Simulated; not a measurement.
# Yb2Br4, r2SCAN: a self-consistent calculation at fixed positions

Program: an electronic-structure code (development build), plane waves with its own PAW datasets. The cell is strained, with displaced atoms. It was generated, and needn't be a real material.

## Input

Lengths are in Å, energies in eV and positions fractional. Keys for the starting density, mixing and convergence are left out.

```yaml
crystal:
  lattice:
    - [6.569111, -0.005906, -0.002815]
    - [-0.006173, 6.851311, 0.015223]
    - [-0.001855, 0.009599, 4.315733]
  atoms:
    - { symbol: Yb, position: [0.994591, 0.990522, 0.972563] }
    - { symbol: Yb, position: [0.516654, 0.473441, 0.453583] }
    - { symbol: Br, position: [0.26798, 0.32617, 0.00641] }
    - { symbol: Br, position: [0.744593, 0.671607, 0.008988] }
    - { symbol: Br, position: [0.76403, 0.175311, 0.520269] }
    - { symbol: Br, position: [0.244056, 0.860377, 0.467853] }
kpoints:
  mp_grid: { grid: [3, 3, 4], shift: [0.0, 0.0, 0.0] }
magnetization:
  spin_polarized: false
scf:
  occupations: { method: fermi_dirac }
  lower_state_search: standard
hamiltonian:
  pseudopotentials: { kind: paw }
  xc: r2scan
basis:
  ecutwfc: 500
```

## Result

- Free energy: -38795.7729 eV per cell, -6465.9621 eV per atom (its zero depends on the PAW datasets)
- Energy extrapolated to zero smearing: -38795.7693 eV per cell
- Valence electrons: 76
- k-points at the start of the run: 19
- Spin: not polarised

Electrons near each atom are the smooth valence density's integral over a sphere (radii in Å: Yb 1.40, Br 1.40). The spheres may overlap, only waves up to 11 Å⁻¹ are summed, and the values aren't ionic charges.

| Atom | Electrons |
|---|---|
| Yb 1 | 22.10 |
| Yb 2 | 22.11 |
| Br 3 | 6.18 |
| Br 4 | 6.19 |
| Br 5 | 6.22 |
| Br 6 | 6.16 |

Long-wave Fourier components of the smooth valence density, as the integral over the cell of the density times exp(-iG·r), in electrons:

| h k l | d, Å | Re | Im |
|---|---|---|---|
| 0 1 0 | 6.851 | 1.22 | -3.08 |
| 1 0 0 | 6.569 | -0.01 | 2.97 |
| 1 -1 0 | 4.746 | 40.4 | -7.06 |
| 1 1 0 | 4.737 | 39.9 | 2.22 |
| 0 0 1 | 4.316 | 0.65 | -3.07 |
| 0 1 1 | 3.659 | 27.4 | 12.7 |
| 0 1 -1 | 3.644 | 27.2 | -3.75 |
| 1 0 -1 | 3.608 | 34.8 | -9.59 |
| 1 0 1 | 3.606 | 33.3 | 7.12 |
| 0 2 0 | 3.426 | 27.6 | 8.54 |
| 2 0 0 | 3.285 | 21.1 | -1.60 |
| 1 -1 -1 | 3.199 | 14.1 | 6.16 |
| 1 1 1 | 3.194 | -11.1 | -0.37 |
| 1 -1 1 | 3.187 | 10.1 | 2.15 |

This state isn't known to be the ground state.
